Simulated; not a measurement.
# N8, r2SCAN: a self-consistent calculation at fixed positions

Program: an electronic-structure code (development build), plane waves with its own PAW datasets. The cell is strained, with displaced atoms. It was generated, and needn't be a real material.

## Input

Lengths are in Å, energies in eV and positions fractional. Keys for the starting density, mixing and convergence are left out.

```yaml
crystal:
  lattice:
    - [5.69089537, 0.03674804, 0.00595431]
    - [0.03674804, 5.53360851, 0.02397372]
    - [0.00595431, 0.02397372, 5.73993891]
  atoms:
    - { symbol: "N", position: [0.02764723, 0.06372744, 0.04282968] }
    - { symbol: "N", position: [0.47681957, 0.96351709, 0.54901457] }
    - { symbol: "N", position: [0.5471754, 0.46016457, 0.95319468] }
    - { symbol: "N", position: [0.9391255, 0.545586, 0.43430226] }
    - { symbol: "N", position: [0.95546742, 0.96947084, 0.96257544] }
    - { symbol: "N", position: [0.55014864, 0.05074537, 0.45137195] }
    - { symbol: "N", position: [0.46233711, 0.54009699, 0.05575338] }
    - { symbol: "N", position: [0.05479262, 0.4355658, 0.56394363] }
kpoints:
  mp_grid: { grid: [3, 3, 3], shift: [0.5, 0.5, 0.5] }
magnetization:
  spin_polarized: false
scf:
  occupations: { method: cold, width: 0.0156 }
  lower_state_search: "off"
hamiltonian:
  pseudopotentials: { kind: paw }
  xc: r2scan
basis:
  ecutwfc: 500
```

## Result

- Free energy: -3051.3586 eV per cell, -381.4198 eV per atom (its zero depends on the PAW datasets)
- Energy extrapolated to zero smearing: -3051.3586 eV per cell
- Valence electrons: 40
- k-points at the start of the run: 14
- Spin: not polarised

Electrons near each atom are the smooth valence density's integral over a sphere (radii in Å: N 1.02). The spheres may overlap, only waves up to 11 Å⁻¹ are summed, and the values aren't ionic charges.

| Atom | Electrons |
|---|---|
| N 1 | 6.76 |
| N 2 | 6.60 |
| N 3 | 6.47 |
| N 4 | 5.31 |
| N 5 | 6.76 |
| N 6 | 6.61 |
| N 7 | 6.47 |
| N 8 | 5.31 |

Long-wave Fourier components of the smooth valence density, as its integral over the cell times exp(-iG·r), in electrons:

| h k l | d, Å | Re | Im |
|---|---|---|---|
| 0 0 1 | 5.740 | 0.49 | -0.41 |
| 1 0 0 | 5.691 | -0.30 | 1.60 |
| 0 1 0 | 5.533 | 0.11 | -1.73 |
| 1 0 1 | 4.045 | 1.45 | -0.10 |
| 1 0 -1 | 4.037 | 0.42 | -0.09 |
| 0 1 1 | 4.001 | -0.14 | 0.26 |
| 1 1 0 | 3.993 | 0.15 | -0.32 |
| 0 1 -1 | 3.967 | -0.85 | -0.33 |
| 1 -1 0 | 3.941 | 0.87 | 1.59 |
| 1 1 1 | 3.290 | 24.8 | -1.12 |
| 1 1 -1 | 3.266 | 24.4 | -0.38 |
| 1 -1 -1 | 3.256 | 24.5 | 0.60 |
| 1 -1 1 | 3.242 | 23.3 | 0.21 |
| 0 0 2 | 2.870 | 19.9 | -0.44 |

This state isn't known to be the ground state.
